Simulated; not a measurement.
# SrGe2Au2, PBE0: a self-consistent calculation at fixed positions

Program: an electronic-structure code (development build), plane waves with its own PAW datasets. The cell matches entry 7209408 of the Crystallography Open Database, at 1.003 times its volume per atom.

## Input

Lengths are in Å, energies in eV and positions fractional. Keys for the starting density, mixing and convergence are left out.

```yaml
crystal:
  lattice:
    - [-2.25709901, 2.25709901, 5.17981701]
    - [2.25709901, -2.25709901, 5.17981701]
    - [2.25709901, 2.25709901, -5.17981701]
  atoms:
    - { symbol: Sr, position: [0.0, 0.0, 0.0] }
    - { symbol: Ge, position: [0.381, 0.381, 0.0] }
    - { symbol: Ge, position: [0.619, 0.619, 0.0] }
    - { symbol: Au, position: [0.75, 0.25, 0.5] }
    - { symbol: Au, position: [0.25, 0.75, 0.5] }
kpoints:
  mp_grid: { grid: [3, 3, 3], shift: [0, 0, 0] }
magnetization:
  spin_polarized: false
scf:
  occupations: { method: fermi_dirac }
hamiltonian:
  pseudopotentials: { kind: paw }
  xc: pbe0
basis:
  ecutwfc: 420
```

## Result

The hybrid ran on the mesh above. Its free energy and density were then corrected to a 4×4×6 mesh, by adding the change that a PBE run showed between the two meshes.

- Free energy: -38439.4336 eV per cell, -7687.8867 eV per atom (its zero depends on the PAW datasets)
- Valence electrons: 76
- k-points at the start of the run: 6
- Spin: not polarised

Electrons near each atom are the smooth valence density's integral over a sphere (radii in Å: Sr 1.40, Ge 1.40, Au 1.40). The spheres may overlap, only waves up to 11 Å⁻¹ are summed, and the values aren't ionic charges.

| Atom | Electrons |
|---|---|
| Sr 1 | 7.98 |
| Ge 2 | 13.08 |
| Ge 3 | 13.08 |
| Au 4 | 17.97 |
| Au 5 | 17.97 |

Long-wave Fourier components of the smooth valence density, as its integral over the cell times exp(-iG·r), in electrons:

| h k l | d, Å | Re | Im |
|---|---|---|---|
| 1 1 -1 | 5.180 | -22.9 | 0.00 |
| 0 1 0 | 4.138 | -10.2 | 0.00 |
| 0 1 -1 | 4.138 | -10.2 | 0.00 |
| 1 0 0 | 4.138 | -10.2 | 0.00 |
| 1 0 -1 | 4.138 | -10.2 | 0.00 |
| 0 0 1 | 3.192 | 0.15 | 0.00 |
| 1 -1 0 | 3.192 | 0.16 | 0.00 |
| 1 2 -2 | 2.743 | 15.4 | 0.00 |
| 1 2 -1 | 2.743 | 15.4 | 0.00 |
| 2 1 -2 | 2.743 | 15.4 | 0.00 |
| 2 1 -1 | 2.743 | 15.4 | 0.00 |
| 0 2 -1 | 2.717 | 26.8 | 0.00 |
| 1 1 0 | 2.717 | 26.8 | 0.00 |
| 1 1 -2 | 2.717 | 26.8 | 0.00 |

This state isn't known to be the ground state.
